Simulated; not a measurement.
# Lu4Mn2Si2P8, a composed functional: a self-consistent calculation at fixed positions

Program: an electronic-structure code (development build), plane waves with its own PAW datasets. The cell is a known structure type with other elements put in, at an estimated volume. It was generated, and needn't be a real material.

## Input

Lengths are in Å, energies in eV and positions fractional. Keys for the starting density, mixing and convergence are left out.

```yaml
crystal:
  lattice:
    - [7.558184, 0.0, 0.0]
    - [0.0, 6.426127, 0.0]
    - [0.0, 0.0, 5.948211]
  atoms:
    - { symbol: Lu, position: [0.7503, 0.8312, 0.995] }
    - { symbol: Lu, position: [0.7497, 0.1688, 0.495] }
    - { symbol: Lu, position: [0.2497, 0.8312, 0.995] }
    - { symbol: Lu, position: [0.2503, 0.1688, 0.495] }
    - { symbol: Mn, position: [0.5, 0.33172, 0.9968] }
    - { symbol: Mn, position: [0.0, 0.66828, 0.4968] }
    - { symbol: Si, position: [0.0, 0.3209, 0.9851] }
    - { symbol: Si, position: [0.5, 0.6791, 0.4851] }
    - { symbol: P, position: [0.5, 0.6868, 0.1569] }
    - { symbol: P, position: [0.0, 0.3132, 0.6569] }
    - { symbol: P, position: [0.5, 0.3867, 0.5804] }
    - { symbol: P, position: [0.0, 0.6133, 0.0804] }
    - { symbol: P, position: [0.7887, 0.1799, 0.0979] }
    - { symbol: P, position: [0.7113, 0.8201, 0.5979] }
    - { symbol: P, position: [0.2113, 0.1799, 0.0979] }
    - { symbol: P, position: [0.2887, 0.8201, 0.5979] }
kpoints:
  mp_grid: { grid: [3, 3, 3], shift: [0.0, 0.0, 0.5] }
magnetization:
  spin_polarized: false
scf:
  occupations: { method: gaussian, width: 0.0116 }
  lower_state_search: "off"
hamiltonian:
  pseudopotentials: { kind: paw }
  xc: { exchange: r2scan, correlation: pbe }
basis:
  ecutwfc: 500
```

## Result

- Free energy: -74118.4514 eV per cell, -4632.4032 eV per atom (its zero depends on the PAW datasets)
- Energy extrapolated to zero smearing: -74118.4510 eV per cell
- Valence electrons: 178
- k-points at the start of the run: 8
- Spin: not polarised

Electrons near each atom are the smooth valence density's integral over a sphere (radii in Å: Lu 1.40, Mn 1.40, Si 1.40, P 1.39). The spheres may overlap, only waves up to 11 Å⁻¹ are summed, and the values aren't ionic charges.

| Atom | Electrons |
|---|---|
| Lu 1 | 23.53 |
| Lu 2 | 23.53 |
| Lu 3 | 23.53 |
| Lu 4 | 23.53 |
| Mn 5 | 14.24 |
| Mn 6 | 14.24 |
| Si 7 | 5.20 |
| Si 8 | 5.20 |
| P 9 | 5.45 |
| P 10 | 5.45 |
| P 11 | 5.29 |
| P 12 | 5.29 |
| P 13 | 5.38 |
| P 14 | 5.38 |
| P 15 | 5.38 |
| P 16 | 5.38 |

Long-wave Fourier components of the smooth valence density, as its integral over the cell times exp(-iG·r), in electrons:

| h k l | d, Å | Re | Im |
|---|---|---|---|
| 0 1 0 | 6.426 | 25.8 | 0.00 |
| 1 1 0 | 4.896 | 0.00 | 13.1 |
| 1 -1 0 | 4.896 | 0.00 | -13.1 |
| 1 0 1 | 4.674 | -15.6 | 0.36 |
| 1 0 -1 | 4.674 | -15.6 | -0.36 |
| 0 1 1 | 4.365 | -1.12 | 43.5 |
| 0 1 -1 | 4.365 | 1.12 | 43.5 |
| 1 1 1 | 3.780 | 8.40 | -0.37 |
| 1 1 -1 | 3.780 | 8.40 | 0.37 |
| 1 -1 1 | 3.780 | 8.40 | -0.37 |
| 1 -1 -1 | 3.780 | 8.40 | 0.37 |
| 2 0 0 | 3.779 | -49.4 | 0.00 |
| 2 1 0 | 3.257 | -55.7 | 0.00 |
| 2 -1 0 | 3.257 | -55.7 | 0.00 |

This state isn't known to be the ground state.
